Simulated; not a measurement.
# LaO5GeBa2Ru, BLYP: a self-consistent calculation at fixed positions

Program: an electronic-structure code (development build), plane waves with its own PAW datasets. The cell is a crystal's, with a point defect. It was generated, and needn't be a real material.

## Input

Lengths are in Å, energies in eV and positions fractional. Keys for the starting density, mixing and convergence are left out.

```yaml
crystal:
  lattice:
    - [3.06432, 3.170947, 4.426979]
    - [3.114249, -3.214769, 4.440984]
    - [6.305092, -0.046393, -0.052939]
  atoms:
    - { symbol: La, position: [0.499682, 0.497012, 0.008878] }
    - { symbol: O, position: [0.196482, 0.744468, 0.300113] }
    - { symbol: Ge, position: [0.783999, 0.256966, 0.690944] }
    - { symbol: O, position: [0.805554, 0.237742, 0.233471] }
    - { symbol: O, position: [0.177627, 0.759032, 0.766198] }
    - { symbol: Ba, position: [0.749893, 0.750211, 0.22535] }
    - { symbol: Ba, position: [0.265265, 0.24303, 0.73508] }
    - { symbol: Ru, position: [0.024346, 0.974413, 0.494488] }
    - { symbol: O, position: [0.264864, 0.179776, 0.280413] }
    - { symbol: O, position: [0.751605, 0.783979, 0.733936] }
kpoints:
  mp_grid: { grid: [4, 4, 4], shift: [0.5, 0.0, 0.0] }
magnetization:
  spin_polarized: false
scf:
  occupations: { method: gaussian, width: 0.0789 }
  lower_state_search: "off"
hamiltonian:
  pseudopotentials: { kind: paw }
  xc: blyp
basis:
  ecutwfc: 420
```

## Result

- Free energy: -31254.2509 eV per cell, -3125.4251 eV per atom (its zero depends on the PAW datasets)
- Energy extrapolated to zero smearing: -31254.2415 eV per cell
- Valence electrons: 91
- k-points at the start of the run: 32
- Spin: not polarised

Electrons near each atom are the smooth valence density's integral over a sphere (radii in Å: La 1.40, O 0.95, Ge 1.40, Ba 1.40, Ru 1.40). The spheres may overlap, only waves up to 11 Å⁻¹ are summed, and the values aren't ionic charges.

| Atom | Electrons |
|---|---|
| La 1 | 8.42 |
| O 2 | 5.64 |
| Ge 3 | 13.45 |
| O 4 | 5.58 |
| O 5 | 5.63 |
| Ba 6 | 7.36 |
| Ba 7 | 7.36 |
| Ru 8 | 15.70 |
| O 9 | 5.61 |
| O 10 | 5.59 |

Long-wave Fourier components of the smooth valence density, as its integral over the cell times exp(-iG·r), in electrons:

| h k l | d, Å | Re | Im |
|---|---|---|---|
| 0 0 1 | 5.203 | -11.8 | 5.33 |
| 0 1 0 | 5.197 | 9.27 | -4.25 |
| 1 0 0 | 5.187 | 13.1 | 5.01 |
| 1 1 1 | 5.094 | -11.5 | 5.42 |
| 0 1 1 | 4.520 | -12.3 | 0.93 |
| 1 1 0 | 4.460 | 23.5 | -0.47 |
| 1 0 1 | 4.452 | -24.4 | 2.30 |
| 1 0 -1 | 3.198 | -8.49 | -0.31 |
| 1 -1 0 | 3.193 | 7.43 | -5.13 |
| 0 1 -1 | 3.179 | -17.9 | 3.10 |
| 1 2 1 | 3.152 | -7.74 | -1.19 |
| 1 1 2 | 3.152 | 8.16 | -2.43 |
| 2 1 1 | 3.124 | -18.9 | 0.58 |
| 1 -1 -1 | 2.735 | -0.47 | 6.88 |

This state isn't known to be the ground state.
